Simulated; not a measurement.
# Ca4Sb2, r2SCAN: a self-consistent calculation at fixed positions

Program: an electronic-structure code (development build), plane waves with its own PAW datasets. The cell is a slab in vacuum. It was generated, and needn't be a real material.

## Input

Lengths are in Å, energies in eV and positions fractional. Keys for the starting density, mixing and convergence are left out.

```yaml
crystal:
  lattice:
    - [4.900349, 0.0, 0.0]
    - [-2.095962, -8.575551, 0.0]
    - [0.0, 0.0, 19.82241438]
  atoms:
    - { symbol: Ca, position: [0.617516, 0.164208, 0.51345732] }
    - { symbol: Ca, position: [0.031112, 0.995849, 0.4288075] }
    - { symbol: Ca, position: [0.715569, 0.543488, 0.5711925] }
    - { symbol: Ca, position: [0.340982, 0.709611, 0.45469074] }
    - { symbol: Sb, position: [0.868662, 0.891267, 0.55371165] }
    - { symbol: Sb, position: [0.188139, 0.329699, 0.47597082] }
kpoints:
  mp_grid: { grid: [4, 2, 1], shift: [0.0, 0.5, 0.0] }
magnetization:
  spin_polarized: false
scf:
  occupations: { method: gaussian, width: 0.2171 }
  lower_state_search: "off"
hamiltonian:
  pseudopotentials: { kind: paw }
  xc: r2scan
efield:
  axis: 3
  dipole_correction: true
  amplitude: 0.043
basis:
  ecutwfc: 500
```

## Result

- Free energy: -20285.7190 eV per cell, -3380.9532 eV per atom (its zero depends on the PAW datasets)
- Energy extrapolated to zero smearing: -20285.6708 eV per cell
- Valence electrons: 70
- k-points at the start of the run: 4
- Spin: not polarised

Electrons near each atom are the smooth valence density's integral over a sphere (radii in Å: Ca 1.40, Sb 1.40). The spheres may overlap, only waves up to 11 Å⁻¹ are summed, and the values aren't ionic charges.

| Atom | Electrons |
|---|---|
| Ca 1 | 8.50 |
| Ca 2 | 8.55 |
| Ca 3 | 8.33 |
| Ca 4 | 8.32 |
| Sb 5 | 13.25 |
| Sb 6 | 13.24 |

Long-wave Fourier components of the smooth valence density, as its integral over the cell times exp(-iG·r), in electrons:

| h k l | d, Å | Re | Im |
|---|---|---|---|
| 0 0 1 | 19.822 | -65.5 | 0.70 |
| 0 0 2 | 9.911 | 53.3 | -1.18 |
| 0 1 0 | 8.576 | 7.15 | 0.23 |
| 0 1 1 | 7.871 | -9.17 | -1.02 |
| 0 1 -1 | 7.871 | -3.75 | 2.50 |
| 0 0 3 | 6.607 | -36.9 | 1.18 |
| 0 1 2 | 6.485 | 9.50 | -0.83 |
| 0 1 -2 | 6.485 | -0.24 | -5.81 |
| 0 1 3 | 5.234 | -8.34 | 5.05 |
| 0 1 -3 | 5.234 | 3.80 | 8.33 |
| 0 0 4 | 4.956 | 20.2 | -0.58 |
| 1 0 0 | 4.760 | 8.82 | 2.21 |
| 1 -1 0 | 4.658 | 17.8 | 6.24 |
| 1 0 1 | 4.629 | -18.1 | -2.46 |

This state isn't known to be the ground state.
